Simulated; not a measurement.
# N3Si6, PBE: a self-consistent calculation at fixed positions

Program: an electronic-structure code (development build), plane waves with its own PAW datasets. The cell is a known structure type with other elements put in, at an estimated volume. It was generated, and needn't be a real material.

## Input

Lengths are in Å, energies in eV and positions fractional. Keys for the starting density, mixing and convergence are left out.

```yaml
crystal:
  lattice:
    - [4.541817, 0.0, 0.0]
    - [-2.270908, 3.93333, 0.0]
    - [0.0, 0.0, 6.237533]
  atoms:
    - { symbol: "N", position: [0.5, 0.0, 0.0] }
    - { symbol: "N", position: [0.5, 0.5, 0.66667] }
    - { symbol: "N", position: [0.0, 0.5, 0.33333] }
    - { symbol: Si, position: [0.15897, 0.31794, 0.0] }
    - { symbol: Si, position: [0.84103, 0.15897, 0.66667] }
    - { symbol: Si, position: [0.68206, 0.84103, 0.33333] }
    - { symbol: Si, position: [0.84103, 0.68206, 0.0] }
    - { symbol: Si, position: [0.15897, 0.84103, 0.66667] }
    - { symbol: Si, position: [0.31794, 0.15897, 0.33333] }
kpoints:
  mp_grid: { grid: [5, 5, 3], shift: [0.0, 0.0, 0.5] }
magnetization:
  spin_polarized: false
scf:
  occupations: { method: gaussian, width: 0.0587 }
  lower_state_search: "off"
hamiltonian:
  pseudopotentials: { kind: paw }
  xc: pbe
basis:
  ecutwfc: 420
```

## Result

- Free energy: -4955.2301 eV per cell, -550.5811 eV per atom (its zero depends on the PAW datasets)
- Energy extrapolated to zero smearing: -4955.2245 eV per cell
- Valence electrons: 39
- k-points at the start of the run: 10
- Spin: not polarised

Electrons near each atom are the smooth valence density's integral over a sphere (radii in Å: N 1.02, Si 1.40). The spheres may overlap, only waves up to 11 Å⁻¹ are summed, and the values aren't ionic charges.

| Atom | Electrons |
|---|---|
| N 1 | 4.49 |
| N 2 | 4.49 |
| N 3 | 4.49 |
| Si 4 | 3.33 |
| Si 5 | 3.33 |
| Si 6 | 3.33 |
| Si 7 | 3.33 |
| Si 8 | 3.33 |
| Si 9 | 3.33 |

Long-wave Fourier components of the smooth valence density, as its integral over the cell times exp(-iG·r), in electrons:

| h k l | d, Å | Re | Im |
|---|---|---|---|
| 1 -1 0 | 3.933 | -1.45 | 0.00 |
| 0 1 0 | 3.933 | -1.45 | 0.00 |
| 1 0 0 | 3.933 | -1.45 | 0.00 |
| 1 -1 1 | 3.327 | -2.33 | 4.03 |
| 1 -1 -1 | 3.327 | -2.33 | -4.03 |
| 0 1 1 | 3.327 | 4.66 | 0.00 |
| 0 1 -1 | 3.327 | 4.66 | 0.00 |
| 1 0 1 | 3.327 | -2.33 | -4.03 |
| 1 0 -1 | 3.327 | -2.33 | 4.03 |
| 1 -1 2 | 2.444 | -2.38 | -4.12 |
| 1 -1 -2 | 2.444 | -2.38 | 4.12 |
| 0 1 2 | 2.444 | 4.75 | 0.00 |
| 0 1 -2 | 2.444 | 4.75 | 0.00 |
| 1 0 2 | 2.444 | -2.38 | 4.12 |

This state isn't known to be the ground state.
